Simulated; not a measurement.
# Rh2Mo2, a composed functional: a self-consistent calculation at fixed positions

Program: an electronic-structure code (development build), plane waves with its own PAW datasets. The cell is a known structure type with other elements put in, then strained and with its atoms displaced. It was generated, and needn't be a real material.

## Input

Lengths are in Å, energies in eV and positions fractional. Keys for the starting density, mixing and convergence are left out.

```yaml
crystal:
  lattice:
    - [4.32648, 0.029719, 0.112965]
    - [0.018466, 2.874781, -0.015449]
    - [0.122529, -0.026969, 4.688896]
  atoms:
    - { symbol: Rh, position: [0.236183, 0.518997, 0.676307] }
    - { symbol: Rh, position: [0.787556, 0.533488, 0.315709] }
    - { symbol: Mo, position: [0.198922, 0.981735, 0.177101] }
    - { symbol: Mo, position: [0.734454, 0.88857, 0.779475] }
kpoints:
  mp_grid: { grid: [3, 4, 3], shift: [0, 0, 0] }
magnetization:
  spin_polarized: false
scf:
  occupations: { method: fermi_dirac }
hamiltonian:
  pseudopotentials: { kind: paw }
  xc: { preset: r2scan0, exx: 0.08 }
basis:
  ecutwfc: 500
```

## Result

The hybrid ran on the mesh above. Its free energy and density were then corrected to a 4×6×4 mesh, by adding the change that an r2SCAN run showed between the two meshes.

- Free energy: -22762.7713 eV per cell, -5690.6928 eV per atom (its zero depends on the PAW datasets)
- Valence electrons: 62
- k-points at the start of the run: 19
- Spin: not polarised

Electrons near each atom are the smooth valence density's integral over a sphere (radii in Å: Rh 1.40, Mo 1.40). The spheres may overlap, only waves up to 11 Å⁻¹ are summed, and the values aren't ionic charges.

| Atom | Electrons |
|---|---|
| Rh 1 | 16.72 |
| Rh 2 | 16.90 |
| Mo 3 | 12.97 |
| Mo 4 | 12.95 |

Long-wave Fourier components of the smooth valence density, as its integral over the cell times exp(-iG·r), in electrons:

| h k l | d, Å | Re | Im |
|---|---|---|---|
| 0 0 1 | 4.684 | -5.02 | 0.65 |
| 1 0 0 | 4.322 | 6.57 | 0.15 |
| 1 0 1 | 3.263 | 4.61 | -6.11 |
| 1 0 -1 | 3.096 | -5.58 | 3.26 |
| 0 1 0 | 2.874 | -7.47 | 9.03 |
| 0 1 -1 | 2.463 | 13.3 | 0.63 |
| 0 1 1 | 2.437 | 8.27 | -0.97 |
| 1 1 0 | 2.409 | -5.14 | -0.36 |
| 1 -1 0 | 2.378 | 2.50 | -1.07 |
| 0 0 2 | 2.342 | -19.2 | -2.96 |
| 2 0 0 | 2.161 | -22.6 | -1.76 |
| 1 1 1 | 2.159 | -18.6 | -4.10 |
| 1 -1 1 | 2.154 | -19.8 | -0.99 |
| 1 1 -1 | 2.125 | 21.1 | 0.19 |

This state isn't known to be the ground state.
